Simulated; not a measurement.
# Se8Nb4Co4, PBEsol: a self-consistent calculation at fixed positions

Program: an electronic-structure code (development build), plane waves with its own PAW datasets. The cell is a known structure type with other elements put in, then strained and with its atoms displaced. It was generated, and needn't be a real material.

## Input

Lengths are in Å, energies in eV and positions fractional. Keys for the starting density, mixing and convergence are left out.

```yaml
crystal:
  lattice:
    - [7.811747, -0.023976, -0.001044]
    - [-0.018501, 6.000372, 0.015423]
    - [-3.469696, 0.027706, 6.648323]
  atoms:
    - { symbol: Se, position: [0.155002, 0.72592, 0.107148] }
    - { symbol: Se, position: [0.82239, 0.261226, 0.411946] }
    - { symbol: Se, position: [0.826279, 0.261549, 0.873999] }
    - { symbol: Se, position: [0.168415, 0.734715, 0.543805] }
    - { symbol: Se, position: [0.716608, 0.724212, 0.648203] }
    - { symbol: Se, position: [0.296599, 0.234707, 0.887812] }
    - { symbol: Se, position: [0.276971, 0.266431, 0.369969] }
    - { symbol: Se, position: [0.711981, 0.759923, 0.129425] }
    - { symbol: Nb, position: [0.49215, 0.501223, 0.184027] }
    - { symbol: Nb, position: [0.51026, 0.975643, 0.285976] }
    - { symbol: Nb, position: [0.528923, 0.51193, 0.824071] }
    - { symbol: Nb, position: [0.506924, 0.005276, 0.696534] }
    - { symbol: Co, position: [0.37735, 0.630597, 0.436765] }
    - { symbol: Co, position: [0.605419, 0.147618, 0.050635] }
    - { symbol: Co, position: [0.6248, 0.384039, 0.546966] }
    - { symbol: Co, position: [0.39731, 0.858038, 0.959342] }
kpoints:
  mp_grid: { grid: [3, 3, 3], shift: [0.5, 0.5, 0.0] }
magnetization:
  spin_polarized: false
scf:
  occupations: { method: fermi_dirac, width: 0.0274 }
  lower_state_search: "off"
hamiltonian:
  pseudopotentials: { kind: paw }
  xc: pbesol
basis:
  ecutwfc: 420
```

## Result

- Free energy: -81754.2454 eV per cell, -5109.6403 eV per atom (its zero depends on the PAW datasets)
- Energy extrapolated to zero smearing: -81754.2285 eV per cell
- Valence electrons: 248
- k-points at the start of the run: 14
- Spin: not polarised

Electrons near each atom are the smooth valence density's integral over a sphere (radii in Å: Se 1.40, Nb 1.40, Co 1.39). The spheres may overlap, only waves up to 11 Å⁻¹ are summed, and the values aren't ionic charges.

| Atom | Electrons |
|---|---|
| Se 1 | 14.97 |
| Se 2 | 15.04 |
| Se 3 | 15.05 |
| Se 4 | 14.98 |
| Se 5 | 15.35 |
| Se 6 | 15.32 |
| Se 7 | 15.10 |
| Se 8 | 15.37 |
| Nb 9 | 11.64 |
| Nb 10 | 11.46 |
| Nb 11 | 11.54 |
| Nb 12 | 11.40 |
| Co 13 | 17.52 |
| Co 14 | 17.44 |
| Co 15 | 17.50 |
| Co 16 | 17.39 |

Long-wave Fourier components of the smooth valence density, as its integral over the cell times exp(-iG·r), in electrons:

| h k l | d, Å | Re | Im |
|---|---|---|---|
| 1 0 0 | 6.925 | -77.4 | 4.42 |
| 0 0 1 | 6.648 | 1.58 | -5.56 |
| 1 0 -1 | 6.540 | 3.66 | 1.07 |
| 0 1 0 | 6.000 | -10.4 | 2.60 |
| 1 -1 0 | 4.542 | -25.1 | -0.75 |
| 1 1 0 | 4.528 | 21.4 | -1.70 |
| 0 1 1 | 4.466 | 33.9 | -0.24 |
| 0 1 -1 | 4.443 | 20.7 | -1.30 |
| 1 -1 -1 | 4.439 | -22.2 | -3.84 |
| 1 1 -1 | 4.404 | -39.2 | 4.08 |
| 1 0 1 | 3.966 | -19.3 | 0.87 |
| 2 0 -1 | 3.897 | 15.4 | 1.89 |
| 1 0 -2 | 3.749 | -30.5 | -13.2 |
| 2 0 0 | 3.462 | -28.4 | -5.79 |

This state isn't known to be the ground state.
